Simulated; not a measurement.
# TbPd2Si2, r2SCAN: a self-consistent calculation at fixed positions

Program: an electronic-structure code (development build), plane waves with its own PAW datasets. The cell is strained, with displaced atoms. It was generated, and needn't be a real material.

## Input

Lengths are in Å, energies in eV and positions fractional. Keys for the starting density, mixing and convergence are left out.

```yaml
crystal:
  lattice:
    - [0.017066, 4.212855, 0.09306]
    - [4.102535, 0.017066, 0.033438]
    - [2.019062, 2.001584, -4.847723]
  atoms:
    - { symbol: Tb, position: [0.950267, 0.020276, 0.979442] }
    - { symbol: Pd, position: [0.809318, 0.208919, 0.477144] }
    - { symbol: Pd, position: [0.213055, 0.814435, 0.548757] }
    - { symbol: Si, position: [0.338236, 0.369904, 0.260502] }
    - { symbol: Si, position: [0.616506, 0.625105, 0.829902] }
kpoints:
  mp_grid: { grid: [5, 5, 4], shift: [0.5, 0.5, 0.0] }
magnetization:
  spin_polarized: true
scf:
  occupations: { method: fermi_dirac, width: 0.0319 }
hamiltonian:
  pseudopotentials: { kind: paw }
  xc: r2scan
basis:
  ecutwfc: 500
```

## Result

- Free energy: -25208.6650 eV per cell, -5041.7330 eV per atom (its zero depends on the PAW datasets)
- Energy extrapolated to zero smearing: -25208.6617 eV per cell
- Valence electrons: 63
- k-points at the start of the run: 51
- Spin: collinear
- Total spin moment of the cell: about 6.1 μB

Electrons near each atom are the smooth valence density's integral over a sphere (radii in Å: Tb 1.40, Pd 1.40, Si 1.40). The spheres may overlap, only waves up to 11 Å⁻¹ are summed, and the values aren't ionic charges. The spin moments are the program's own, from other spheres that don't overlap.

| Atom | Electrons | Spin moment, μB |
|---|---|---|
| Tb 1 | 16.81 | 5.97 |
| Pd 2 | 17.82 | 0.01 |
| Pd 3 | 17.79 | 0.01 |
| Si 4 | 4.24 | -0.01 |
| Si 5 | 3.85 | -0.01 |

Long-wave Fourier components of the smooth valence density, as the integral over the cell of the density times exp(-iG·r), in electrons:

| h k l | d, Å | Re | Im |
|---|---|---|---|
| 0 0 1 | 4.907 | -13.3 | 4.06 |
| 1 0 0 | 3.933 | 18.8 | 3.33 |
| 1 0 1 | 3.807 | 6.79 | 6.58 |
| 0 1 0 | 3.807 | 19.7 | -2.40 |
| 0 1 1 | 3.763 | -3.83 | 3.08 |
| 1 1 1 | 2.949 | -9.03 | 8.30 |
| 1 -1 0 | 2.927 | -6.21 | 4.99 |
| 1 0 -1 | 2.641 | 0.31 | 2.12 |
| 0 1 -1 | 2.578 | 8.20 | -2.38 |
| 1 1 0 | 2.577 | 29.9 | -1.13 |
| 0 1 2 | 2.538 | 23.7 | -2.17 |
| 1 -1 -1 | 2.536 | 22.5 | 4.20 |
| 1 0 2 | 2.528 | 5.60 | 5.97 |
| 1 -1 1 | 2.492 | 26.5 | 3.80 |

This state isn't known to be the ground state. An open f shell has many self-consistent states, and a run often ends in a higher one.
